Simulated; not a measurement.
# Pd2F3, r2SCAN: a self-consistent calculation at fixed positions

Program: an electronic-structure code (development build), plane waves with its own PAW datasets. The cell is a crystal's, with a point defect. It was generated, and needn't be a real material.

## Input

Lengths are in Å, energies in eV and positions fractional. Keys for the starting density, mixing and convergence are left out.

```yaml
crystal:
  lattice:
    - [4.916817, 0.008506, 0.019657]
    - [0.008506, 4.950043, 0.009796]
    - [0.013442, 0.006699, 3.335089]
  atoms:
    - { symbol: Pd, position: [0.991428, 0.000701, 0.9979] }
    - { symbol: Pd, position: [0.497992, 0.49794, 0.506258] }
    - { symbol: F, position: [0.306249, 0.302569, 0.998957] }
    - { symbol: F, position: [0.696091, 0.699392, 0.005838] }
    - { symbol: F, position: [0.806848, 0.190131, 0.50948] }
kpoints:
  mp_grid: { grid: [4, 4, 5], shift: [0.0, 0.0, 0.0] }
magnetization:
  spin_polarized: false
scf:
  occupations: { method: fermi_dirac }
  lower_state_search: "off"
hamiltonian:
  pseudopotentials: { kind: paw }
  xc: r2scan
basis:
  ecutwfc: 500
```

## Result

- Free energy: -16396.2264 eV per cell, -3279.2453 eV per atom (its zero depends on the PAW datasets)
- Energy extrapolated to zero smearing: -16396.1472 eV per cell
- Valence electrons: 57
- k-points at the start of the run: 42
- Spin: not polarised

Electrons near each atom are the smooth valence density's integral over a sphere (radii in Å: Pd 1.40, F 0.96). The spheres may overlap, only waves up to 11 Å⁻¹ are summed, and the values aren't ionic charges.

| Atom | Electrons |
|---|---|
| Pd 1 | 17.04 |
| Pd 2 | 17.01 |
| F 3 | 6.69 |
| F 4 | 6.69 |
| F 5 | 6.71 |

Long-wave Fourier components of the smooth valence density, as its integral over the cell times exp(-iG·r), in electrons:

| h k l | d, Å | Re | Im |
|---|---|---|---|
| 0 1 0 | 4.950 | -1.70 | -6.20 |
| 1 0 0 | 4.917 | -2.10 | 6.65 |
| 1 1 0 | 3.494 | 22.4 | 1.20 |
| 1 -1 0 | 3.482 | 32.7 | 4.64 |
| 0 0 1 | 3.335 | 5.70 | 0.83 |
| 0 1 1 | 2.771 | 17.0 | 4.84 |
| 1 0 1 | 2.770 | 16.3 | -4.26 |
| 0 1 -1 | 2.761 | 16.0 | 5.06 |
| 1 0 -1 | 2.750 | 16.4 | -4.00 |
| 0 2 0 | 2.475 | 8.37 | -3.02 |
| 2 0 0 | 2.458 | 8.37 | 4.53 |
| 1 1 1 | 2.423 | -12.3 | 1.15 |
| 1 -1 1 | 2.412 | 12.7 | -2.52 |
| 1 -1 -1 | 2.405 | 13.0 | -2.80 |

This state isn't known to be the ground state.
